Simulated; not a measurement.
# B12Ir16In4, a composed functional: a self-consistent calculation at fixed positions

Program: an electronic-structure code (development build), plane waves with its own PAW datasets. The cell is a slab in vacuum. It was generated, and needn't be a real material.

## Input

Lengths are in Å, energies in eV and positions fractional. Keys for the starting density, mixing and convergence are left out.

```yaml
crystal:
  lattice:
    - [2.878535, 0.0, 0.0]
    - [-0.011373, 2.891868, 0.0]
    - [0.0, 0.0, 60.028215]
  atoms:
    - { symbol: B, position: [0.103331, 0.96235, 0.029839] }
    - { symbol: B, position: [0.997094, 0.946306, 0.43272] }
    - { symbol: B, position: [0.071181, 0.966252, 0.33488] }
    - { symbol: B, position: [0.070619, 0.980163, 0.732523] }
    - { symbol: Ir, position: [0.98594, 0.994672, 0.102475] }
    - { symbol: Ir, position: [0.049891, 0.962404, 0.504069] }
    - { symbol: Ir, position: [0.971541, 0.991671, 0.257981] }
    - { symbol: Ir, position: [0.074094, 0.949073, 0.658818] }
    - { symbol: B, position: [0.515277, 0.925651, 0.074063] }
    - { symbol: B, position: [0.569267, 0.913581, 0.475888] }
    - { symbol: B, position: [0.472743, 0.981727, 0.290361] }
    - { symbol: B, position: [0.496013, 0.914937, 0.686494] }
    - { symbol: Ir, position: [0.989229, 0.534187, 0.304339] }
    - { symbol: Ir, position: [0.125882, 0.452005, 0.703817] }
    - { symbol: Ir, position: [0.00666, 0.46561, 0.063526] }
    - { symbol: Ir, position: [0.157445, 0.52224, 0.45821] }
    - { symbol: Ir, position: [0.516933, 0.493001, 0.349732] }
    - { symbol: Ir, position: [0.597866, 0.435838, 0.748259] }
    - { symbol: Ir, position: [0.498313, 0.476086, 0.014742] }
    - { symbol: Ir, position: [0.522346, 0.459768, 0.420689] }
    - { symbol: In, position: [0.077476, 0.544437, 0.184233] }
    - { symbol: In, position: [0.131456, 0.381593, 0.582937] }
    - { symbol: Ir, position: [0.526561, 0.992464, 0.145213] }
    - { symbol: Ir, position: [0.571184, 0.97599, 0.54783] }
    - { symbol: Ir, position: [0.538856, 0.935524, 0.215775] }
    - { symbol: Ir, position: [0.504748, 0.960628, 0.614072] }
    - { symbol: B, position: [0.970398, 0.452997, 0.233057] }
    - { symbol: B, position: [0.075168, 0.414676, 0.630707] }
    - { symbol: B, position: [0.005733, 0.425137, 0.135586] }
    - { symbol: B, position: [0.064703, 0.449456, 0.533791] }
    - { symbol: In, position: [0.038879, 0.947455, 0.380363] }
    - { symbol: In, position: [0.061486, 0.948102, 0.779891] }
kpoints:
  mp_grid: { grid: [6, 6, 1], shift: [0.5, 0.0, 0.0] }
magnetization:
  spin_polarized: false
scf:
  occupations: { method: methfessel_paxton, width: 0.0114 }
  lower_state_search: "off"
hamiltonian:
  pseudopotentials: { kind: paw }
  xc: { exchange: { rpbe: 0.2, rpw86: 0.8 }, correlation: lyp }
basis:
  ecutwfc: 420
```

## Result

- Free energy: -216193.9590 eV per cell, -6756.0612 eV per atom (its zero depends on the PAW datasets)
- Energy extrapolated to zero smearing: -216193.9589 eV per cell
- Valence electrons: 360
- k-points at the start of the run: 18
- Spin: not polarised

Electrons near each atom are the smooth valence density's integral over a sphere (radii in Å: B 1.15, Ir 1.40, In 1.40). The spheres may overlap, only waves up to 11 Å⁻¹ are summed, and the values aren't ionic charges.

| Atom | Electrons |
|---|---|
| B 1 | 3.02 |
| B 2 | 3.51 |
| B 3 | 3.12 |
| B 4 | 3.12 |
| Ir 5 | 16.07 |
| Ir 6 | 16.04 |
| Ir 7 | 16.16 |
| Ir 8 | 16.15 |
| B 9 | 3.43 |
| B 10 | 3.19 |
| B 11 | 3.07 |
| B 12 | 3.25 |
| Ir 13 | 16.29 |
| Ir 14 | 16.31 |
| Ir 15 | 16.40 |
| Ir 16 | 16.58 |
| Ir 17 | 16.43 |
| Ir 18 | 16.33 |
| Ir 19 | 16.07 |
| Ir 20 | 16.44 |
| In 21 | 11.76 |
| In 22 | 11.89 |
| Ir 23 | 16.45 |
| Ir 24 | 16.31 |
| Ir 25 | 16.34 |
| Ir 26 | 16.39 |
| B 27 | 3.31 |
| B 28 | 3.14 |
| B 29 | 3.40 |
| B 30 | 3.14 |
| In 31 | 11.76 |
| In 32 | 11.70 |

Long-wave Fourier components of the smooth valence density, as its integral over the cell times exp(-iG·r), in electrons:

| h k l | d, Å | Re | Im |
|---|---|---|---|
| 0 0 1 | 60.028 | -67.5 | -50.8 |
| 0 0 2 | 30.014 | -16.6 | -65.8 |
| 0 0 3 | 20.009 | 16.3 | -43.5 |
| 0 0 4 | 15.007 | 18.1 | -10.1 |
| 0 0 5 | 12.006 | 1.05 | -0.38 |
| 0 0 6 | 10.005 | -16.1 | -8.21 |
| 0 0 7 | 8.575 | -3.10 | -22.1 |
| 0 0 8 | 7.503 | 8.56 | -4.09 |
| 0 0 9 | 6.670 | 20.0 | -0.39 |
| 0 0 10 | 6.003 | -5.73 | -7.25 |
| 0 0 11 | 5.457 | 0.24 | 1.00 |
| 0 0 12 | 5.002 | 0.92 | -19.4 |
| 0 0 13 | 4.618 | 17.1 | 6.25 |
| 0 0 14 | 4.288 | 19.3 | -5.92 |

This state isn't known to be the ground state.
